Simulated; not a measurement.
# F6TlCs3, r2SCAN: a self-consistent calculation at fixed positions

Program: an electronic-structure code (development build), plane waves with its own PAW datasets. The cell is strained, with displaced atoms. It was generated, and needn't be a real material.

## Input

Lengths are in Å, energies in eV and positions fractional. Keys for the starting density, mixing and convergence are left out.

```yaml
crystal:
  lattice:
    - [-0.004681, 6.822006, -0.065796]
    - [7.098042, -0.004681, -0.11892]
    - [3.631098, 3.455369, -4.695955]
  atoms:
    - { symbol: F, position: [0.025127, 0.298337, 0.993276] }
    - { symbol: F, position: [0.275289, 0.992109, 0.997711] }
    - { symbol: F, position: [0.007485, 0.708483, 0.988485] }
    - { symbol: F, position: [0.714383, 0.006285, 0.00033] }
    - { symbol: Tl, position: [0.995283, 0.995105, 0.014388] }
    - { symbol: F, position: [0.190508, 0.216166, 0.58256] }
    - { symbol: F, position: [0.797184, 0.807716, 0.408353] }
    - { symbol: Cs, position: [0.506662, 0.502215, 0.98369] }
    - { symbol: Cs, position: [0.767581, 0.266065, 0.504198] }
    - { symbol: Cs, position: [0.227502, 0.736809, 0.519135] }
kpoints:
  mp_grid: { grid: [4, 3, 4], shift: [0.0, 0.0, 0.0] }
magnetization:
  spin_polarized: false
scf:
  occupations: { method: fermi_dirac }
  lower_state_search: "off"
hamiltonian:
  pseudopotentials: { kind: paw }
  xc: r2scan
basis:
  ecutwfc: 500
```

## Result

- Free energy: -33379.7702 eV per cell, -3337.9770 eV per atom (its zero depends on the PAW datasets)
- Energy extrapolated to zero smearing: -33379.7702 eV per cell
- Valence electrons: 82
- k-points at the start of the run: 26
- Spin: not polarised

Electrons near each atom are the smooth valence density's integral over a sphere (radii in Å: F 0.96, Tl 1.40, Cs 1.40). The spheres may overlap, only waves up to 11 Å⁻¹ are summed, and the values aren't ionic charges.

| Atom | Electrons |
|---|---|
| F 1 | 6.77 |
| F 2 | 6.85 |
| F 3 | 6.76 |
| F 4 | 6.80 |
| Tl 5 | 12.44 |
| F 6 | 6.78 |
| F 7 | 6.88 |
| Cs 8 | 6.70 |
| Cs 9 | 6.72 |
| Cs 10 | 6.73 |

Long-wave Fourier components of the smooth valence density, as its integral over the cell times exp(-iG·r), in electrons:

| h k l | d, Å | Re | Im |
|---|---|---|---|
| 0 1 1 | 5.716 | 17.6 | -1.33 |
| 1 0 1 | 5.532 | 16.9 | -1.38 |
| 0 1 0 | 5.526 | 16.4 | 0.24 |
| 1 0 0 | 5.428 | 20.8 | -0.75 |
| 1 -1 0 | 4.922 | 10.9 | 1.20 |
| 1 1 1 | 4.912 | 10.8 | 0.88 |
| 0 0 1 | 4.601 | 18.9 | 1.01 |
| 0 2 1 | 3.547 | 33.8 | -2.07 |
| 1 1 2 | 3.425 | 2.53 | -1.62 |
| 2 0 1 | 3.410 | 31.4 | -1.73 |
| 1 -1 -1 | 3.378 | 3.29 | 0.40 |
| 1 -1 1 | 3.344 | 3.21 | -2.23 |
| 1 1 0 | 3.295 | 3.00 | 1.04 |
| 1 2 2 | 3.013 | -5.24 | -0.71 |

This state isn't known to be the ground state.
